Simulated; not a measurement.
# CY2Pb3Li3, a composed functional: a self-consistent calculation at fixed positions

Program: an electronic-structure code (development build), plane waves with its own PAW datasets. The cell is a stack of two films. It was generated, and needn't be a real material.

## Input

Lengths are in Å, energies in eV and positions fractional. Keys for the starting density, mixing and convergence are left out.

```yaml
crystal:
  lattice:
    - [3.658516, 0.038956, 0.012632]
    - [-0.988072, -5.581386, -0.010558]
    - [0.039308, 0.014788, 11.175072]
  atoms:
    - { symbol: C, position: [0.641352, 0.554326, 0.153687] }
    - { symbol: "Y", position: [0.029264, 0.297076, 0.224024] }
    - { symbol: "Y", position: [0.287949, 0.811398, 0.079951] }
    - { symbol: Pb, position: [0.546315, 0.250125, 0.454359] }
    - { symbol: Pb, position: [0.55967, 0.743078, 0.654546] }
    - { symbol: Pb, position: [0.572574, 0.259751, 0.867535] }
    - { symbol: Li, position: [0.052092, 0.732621, 0.454488] }
    - { symbol: Li, position: [0.069059, 0.267442, 0.65517] }
    - { symbol: Li, position: [0.046248, 0.7183, 0.856551] }
kpoints:
  mp_grid: { grid: [5, 3, 2], shift: [0.5, 0.0, 0.0] }
magnetization:
  spin_polarized: false
scf:
  occupations: { method: fermi_dirac }
  lower_state_search: "off"
hamiltonian:
  pseudopotentials: { kind: paw }
  xc: { exchange: r2scan, correlation: pbesol }
basis:
  ecutwfc: 500
```

## Result

- Free energy: -44408.2880 eV per cell, -4934.2542 eV per atom (its zero depends on the PAW datasets)
- Energy extrapolated to zero smearing: -44408.2204 eV per cell
- Valence electrons: 77
- k-points at the start of the run: 16
- Spin: not polarised

Electrons near each atom are the smooth valence density's integral over a sphere (radii in Å: C 1.06, Y 1.40, Pb 1.40, Li 1.40). The spheres may overlap, only waves up to 11 Å⁻¹ are summed, and the values aren't ionic charges.

| Atom | Electrons |
|---|---|
| C 1 | 3.58 |
| Y 2 | 8.89 |
| Y 3 | 8.91 |
| Pb 4 | 12.09 |
| Pb 5 | 12.03 |
| Pb 6 | 11.98 |
| Li 7 | 2.48 |
| Li 8 | 2.59 |
| Li 9 | 2.62 |

Long-wave Fourier components of the smooth valence density, as its integral over the cell times exp(-iG·r), in electrons:

| h k l | d, Å | Re | Im |
|---|---|---|---|
| 0 0 1 | 11.175 | -0.99 | 2.52 |
| 0 0 2 | 5.587 | 0.22 | -4.88 |
| 0 1 0 | 5.571 | -4.99 | -8.12 |
| 0 1 -1 | 4.990 | 6.51 | 1.16 |
| 0 1 1 | 4.980 | -6.01 | 5.66 |
| 0 1 -2 | 3.950 | -18.2 | -0.34 |
| 0 1 2 | 3.940 | 27.2 | 1.38 |
| 0 0 3 | 3.725 | -11.2 | -1.04 |
| 1 0 0 | 3.596 | -16.4 | 2.82 |
| 1 0 1 | 3.429 | -1.46 | -15.9 |
| 1 0 -1 | 3.417 | 9.94 | 6.14 |
| 1 -1 0 | 3.313 | -7.32 | -6.10 |
| 1 -1 1 | 3.183 | -4.88 | -0.18 |
| 1 -1 -1 | 3.170 | -5.98 | -5.14 |

This state isn't known to be the ground state.
